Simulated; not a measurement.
# LaRh3B, r2SCAN: a self-consistent calculation at fixed positions

Program: an electronic-structure code (development build), plane waves with its own PAW datasets. The cell is strained, with displaced atoms. It was generated, and needn't be a real material.

## Input

Lengths are in Å, energies in eV and positions fractional. Keys for the starting density, mixing and convergence are left out.

```yaml
crystal:
  lattice:
    - [4.265784, 0.040114, -0.032694]
    - [0.040114, 4.295611, -0.008526]
    - [-0.032694, -0.008526, 4.183944]
  atoms:
    - { symbol: La, position: [0.979337, 0.991985, 0.018411] }
    - { symbol: Rh, position: [0.021268, 0.518776, 0.497011] }
    - { symbol: Rh, position: [0.49298, 0.988095, 0.486431] }
    - { symbol: Rh, position: [0.529948, 0.484858, 0.982635] }
    - { symbol: B, position: [0.473826, 0.50546, 0.487274] }
kpoints:
  mp_grid: { grid: [4, 4, 4], shift: [0.5, 0.0, 0.5] }
magnetization:
  spin_polarized: false
scf:
  occupations: { method: fermi_dirac }
  lower_state_search: "off"
hamiltonian:
  pseudopotentials: { kind: paw }
  xc: r2scan
basis:
  ecutwfc: 500
```

## Result

- Free energy: -25670.3450 eV per cell, -5134.0690 eV per atom (its zero depends on the PAW datasets)
- Energy extrapolated to zero smearing: -25670.2893 eV per cell
- Valence electrons: 65
- k-points at the start of the run: 32
- Spin: not polarised

Electrons near each atom are the smooth valence density's integral over a sphere (radii in Å: La 1.40, Rh 1.40, B 1.15). The spheres may overlap, only waves up to 11 Å⁻¹ are summed, and the values aren't ionic charges.

| Atom | Electrons |
|---|---|
| La 1 | 8.41 |
| Rh 2 | 16.55 |
| Rh 3 | 16.49 |
| Rh 4 | 16.51 |
| B 5 | 3.39 |

Long-wave Fourier components of the smooth valence density, as its integral over the cell times exp(-iG·r), in electrons:

| h k l | d, Å | Re | Im |
|---|---|---|---|
| 0 1 0 | 4.295 | -8.88 | 1.72 |
| 1 0 0 | 4.265 | -8.89 | 0.62 |
| 0 0 1 | 4.184 | -9.02 | -0.83 |
| 1 1 0 | 3.055 | -5.12 | 1.37 |
| 1 0 -1 | 3.010 | -4.96 | 5.51 |
| 0 1 -1 | 3.003 | -5.59 | -0.70 |
| 1 -1 0 | 2.998 | -5.89 | -1.87 |
| 0 1 1 | 2.991 | -5.12 | -5.18 |
| 1 0 1 | 2.964 | -5.46 | 3.86 |
| 1 1 -1 | 2.483 | 27.9 | -3.19 |
| 1 1 1 | 2.451 | 27.6 | -0.15 |
| 1 -1 -1 | 2.447 | 27.2 | -4.35 |
| 1 -1 1 | 2.428 | 27.6 | -1.39 |
| 0 2 0 | 2.147 | 24.2 | 0.92 |

This state isn't known to be the ground state.
